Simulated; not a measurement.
# Co2Se2Ge2, BLYP: a self-consistent calculation at fixed positions

Program: an electronic-structure code (development build), plane waves with its own PAW datasets. The cell is a known structure type with other elements put in, at an estimated volume. It was generated, and needn't be a real material.

## Input

Lengths are in Å, energies in eV and positions fractional. Keys for the starting density, mixing and convergence are left out.

```yaml
crystal:
  lattice:
    - [3.592269, 0.0, 0.0]
    - [0.0, 3.592269, 0.0]
    - [0.0, 0.0, 8.017177]
  atoms:
    - { symbol: Co, position: [0.0, 0.5, 0.263], spin: 3, spin_axis: [0.0, 0.0, 1.0] }
    - { symbol: Co, position: [0.5, 0.0, 0.737], spin: -3, spin_axis: [0.0, 0.0, 1.0] }
    - { symbol: Se, position: [0.0, 0.5, 0.62] }
    - { symbol: Se, position: [0.5, 0.0, 0.38] }
    - { symbol: Ge, position: [0.0, 0.0, 0.0] }
    - { symbol: Ge, position: [0.5, 0.5, 0.0] }
kpoints:
  mp_grid: { grid: [5, 5, 3], shift: [0.5, 0.5, 0.0] }
magnetization:
  noncollinear: true
  spin_orbit: false
scf:
  occupations: { method: fermi_dirac }
hamiltonian:
  pseudopotentials: { kind: paw }
  xc: blyp
basis:
  ecutwfc: 420
```

## Result

- Free energy: -29836.9030 eV per cell, -4972.8172 eV per atom (its zero depends on the PAW datasets)
- Energy extrapolated to zero smearing: -29836.7976 eV per cell
- Valence electrons: 94
- k-points at the start of the run: 12
- Spin: spinor wavefunctions
- Total spin moment of the cell: about (0.0, 0.0, 0.0) μB

Electrons near each atom are the smooth valence density's integral over a sphere (radii in Å: Co 1.39, Se 1.40, Ge 1.40). The spheres may overlap, only waves up to 11 Å⁻¹ are summed, and the values aren't ionic charges. The spin moments are the program's own, under a smooth weight round each atom that overlaps its neighbours', so an atom can show some of a neighbour's spin and they needn't add up to the total.

| Atom | Electrons | Spin moment (x, y, z), μB |
|---|---|---|
| Co 1 | 16.25 | 0.00, 0.00, 1.19 |
| Co 2 | 16.25 | 0.00, 0.00, -1.19 |
| Se 3 | 14.86 | 0.00, 0.00, -0.02 |
| Se 4 | 14.86 | 0.00, 0.00, 0.02 |
| Ge 5 | 13.07 | 0.00, 0.00, 0.00 |
| Ge 6 | 13.07 | 0.00, 0.00, 0.00 |

Long-wave Fourier components of the smooth valence density, as its integral over the cell times exp(-iG·r), in electrons:

| h k l | d, Å | Re | Im |
|---|---|---|---|
| 0 0 1 | 8.017 | 1.68 | 0.00 |
| 0 0 2 | 4.009 | -4.24 | 0.00 |
| 0 1 1 | 3.278 | 0.00 | 10.5 |
| 0 1 -1 | 3.278 | 0.00 | -10.5 |
| 1 0 1 | 3.278 | 0.00 | -10.5 |
| 1 0 -1 | 3.278 | 0.00 | 10.5 |
| 0 1 2 | 2.675 | 0.00 | 16.3 |
| 0 1 -2 | 2.675 | 0.00 | -16.3 |
| 1 0 2 | 2.675 | 0.00 | -16.3 |
| 1 0 -2 | 2.675 | 0.00 | 16.3 |
| 0 0 3 | 2.672 | 36.5 | 0.00 |
| 1 1 0 | 2.540 | -24.7 | 0.00 |
| 1 -1 0 | 2.540 | -24.7 | 0.00 |
| 1 1 1 | 2.421 | 32.2 | 0.00 |

This state isn't known to be the ground state.
